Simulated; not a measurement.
# RbCdN3O6, PBE: a self-consistent calculation at fixed positions

Program: an electronic-structure code (development build), plane waves with its own PAW datasets. The cell is disordered. It was generated, and needn't be a real material.

## Input

Lengths are in Å, energies in eV and positions fractional. Keys for the starting density, mixing and convergence are left out.

```yaml
crystal:
  lattice:
    - [5.633147, -0.000773, 0.448512]
    - [1.165141, 5.273168, 0.363579]
    - [-0.397602, -0.05815, 5.900937]
  atoms:
    - { symbol: Rb, position: [0.854025, 0.026855, 0.276502] }
    - { symbol: Cd, position: [0.884298, 0.500573, 0.689301] }
    - { symbol: "N", position: [0.31192, 0.684968, 0.05573] }
    - { symbol: "N", position: [0.678321, 0.576992, 0.077007] }
    - { symbol: "N", position: [0.504496, 0.65606, 0.399] }
    - { symbol: O, position: [0.370872, 0.257564, 0.016109] }
    - { symbol: O, position: [0.500485, 0.915689, 0.885403] }
    - { symbol: O, position: [0.302998, 0.19551, 0.688341] }
    - { symbol: O, position: [0.244127, 0.844889, 0.655693] }
    - { symbol: O, position: [0.050177, 0.487362, 0.091381] }
    - { symbol: O, position: [0.431333, 0.500652, 0.765474] }
kpoints:
  mp_grid: { grid: [3, 4, 3], shift: [0.5, 0.0, 0.5] }
magnetization:
  spin_polarized: false
scf:
  occupations: { method: fermi_dirac }
  lower_state_search: "off"
hamiltonian:
  pseudopotentials: { kind: paw }
  xc: pbe
basis:
  ecutwfc: 420
```

## Result

- Free energy: -16043.6578 eV per cell, -1458.5143 eV per atom (its zero depends on the PAW datasets)
- Energy extrapolated to zero smearing: -16043.5205 eV per cell
- Valence electrons: 80
- k-points at the start of the run: 19
- Spin: not polarised

Electrons near each atom are the smooth valence density's integral over a sphere (radii in Å: Rb 1.40, Cd 1.40, N 1.02, O 0.95). The spheres may overlap, only waves up to 11 Å⁻¹ are summed, and the values aren't ionic charges.

| Atom | Electrons |
|---|---|
| Rb 1 | 7.45 |
| Cd 2 | 18.35 |
| N 3 | 4.10 |
| N 4 | 4.22 |
| N 5 | 4.14 |
| O 6 | 5.17 |
| O 7 | 5.20 |
| O 8 | 5.21 |
| O 9 | 5.21 |
| O 10 | 5.29 |
| O 11 | 5.20 |

Long-wave Fourier components of the smooth valence density, as its integral over the cell times exp(-iG·r), in electrons:

| h k l | d, Å | Re | Im |
|---|---|---|---|
| 0 0 1 | 5.909 | 6.38 | 18.3 |
| 1 0 0 | 5.513 | -1.38 | -1.59 |
| 0 1 0 | 5.276 | -20.0 | 4.81 |
| 1 1 0 | 4.314 | -10.9 | -12.3 |
| 1 0 1 | 4.037 | -2.98 | -5.59 |
| 1 0 -1 | 4.025 | -12.1 | -5.03 |
| 0 1 1 | 4.019 | -0.22 | -13.5 |
| 0 1 -1 | 3.857 | -3.09 | 10.2 |
| 1 1 1 | 3.545 | 6.60 | -6.30 |
| 1 -1 0 | 3.452 | -6.80 | -4.83 |
| 1 1 -1 | 3.426 | -16.4 | 18.9 |
| 1 -1 -1 | 3.014 | -15.2 | 13.1 |
| 0 0 2 | 2.955 | -10.7 | -16.0 |
| 1 -1 1 | 2.948 | 15.3 | -5.24 |

This state isn't known to be the ground state.
